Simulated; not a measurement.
# W2Cu2O8, LDA: a self-consistent calculation at fixed positions

Program: an electronic-structure code (development build), plane waves with its own PAW datasets. The cell matches entry 4000808 of the Crystallography Open Database, at 1.025 times its volume per atom.

## Input

Lengths are in Å, energies in eV and positions fractional. Keys for the starting density, mixing and convergence are left out.

```yaml
crystal:
  lattice:
    - [4.7332011, 0.0, 0.0]
    - [0.7236505, 5.83475158, 0.0]
    - [-0.20499449, -0.11633896, 4.91001817]
  atoms:
    - { symbol: W, position: [0.02109, 0.17346, 0.25401] }
    - { symbol: W, position: [0.97891, 0.82654, 0.74599] }
    - { symbol: Cu, position: [0.4956, 0.6596, 0.2456] }
    - { symbol: Cu, position: [0.5044, 0.3404, 0.7544] }
    - { symbol: O, position: [0.251, 0.3543, 0.426] }
    - { symbol: O, position: [0.749, 0.6457, 0.574] }
    - { symbol: O, position: [0.217, 0.8825, 0.43] }
    - { symbol: O, position: [0.783, 0.1175, 0.57] }
    - { symbol: O, position: [0.734, 0.3803, 0.096] }
    - { symbol: O, position: [0.266, 0.6197, 0.904] }
    - { symbol: O, position: [0.783, 0.9075, 0.053] }
    - { symbol: O, position: [0.217, 0.0925, 0.947] }
kpoints:
  mp_grid: { grid: [4, 3, 4], shift: [0.0, 0.5, 0.5] }
magnetization:
  spin_polarized: false
scf:
  occupations: { method: fermi_dirac, width: 0.0275 }
  lower_state_search: "off"
hamiltonian:
  pseudopotentials: { kind: paw }
  xc: lda
basis:
  ecutwfc: 420
```

## Result

- Free energy: -37811.9716 eV per cell, -3150.9976 eV per atom (its zero depends on the PAW datasets)
- Energy extrapolated to zero smearing: -37811.9666 eV per cell
- Valence electrons: 114
- k-points at the start of the run: 24
- Spin: not polarised

Electrons near each atom are the smooth valence density's integral over a sphere (radii in Å: W 1.40, Cu 1.40, O 0.95). The spheres may overlap, only waves up to 11 Å⁻¹ are summed, and the values aren't ionic charges.

| Atom | Electrons |
|---|---|
| W 1 | 13.56 |
| W 2 | 13.56 |
| Cu 3 | 18.81 |
| Cu 4 | 18.81 |
| O 5 | 5.72 |
| O 6 | 5.72 |
| O 7 | 5.72 |
| O 8 | 5.72 |
| O 9 | 5.70 |
| O 10 | 5.70 |
| O 11 | 5.72 |
| O 12 | 5.72 |

Long-wave Fourier components of the smooth valence density, as its integral over the cell times exp(-iG·r), in electrons:

| h k l | d, Å | Re | Im |
|---|---|---|---|
| 0 1 0 | 5.833 | -5.60 | 0.00 |
| 0 0 1 | 4.910 | 0.10 | 0.00 |
| 1 0 0 | 4.694 | -9.94 | 0.00 |
| 1 1 0 | 3.897 | 28.0 | 0.00 |
| 0 1 -1 | 3.801 | -8.16 | 0.00 |
| 0 1 1 | 3.713 | 8.20 | 0.00 |
| 1 0 -1 | 3.460 | 0.97 | 0.00 |
| 1 -1 0 | 3.457 | 28.8 | 0.00 |
| 1 0 1 | 3.329 | -4.64 | 0.00 |
| 1 1 -1 | 3.126 | 41.1 | 0.00 |
| 1 1 1 | 2.984 | -34.9 | 0.00 |
| 0 2 0 | 2.917 | -17.3 | 0.00 |
| 1 -1 -1 | 2.846 | -32.8 | 0.00 |
| 1 -1 1 | 2.808 | 31.6 | 0.00 |

This state isn't known to be the ground state.
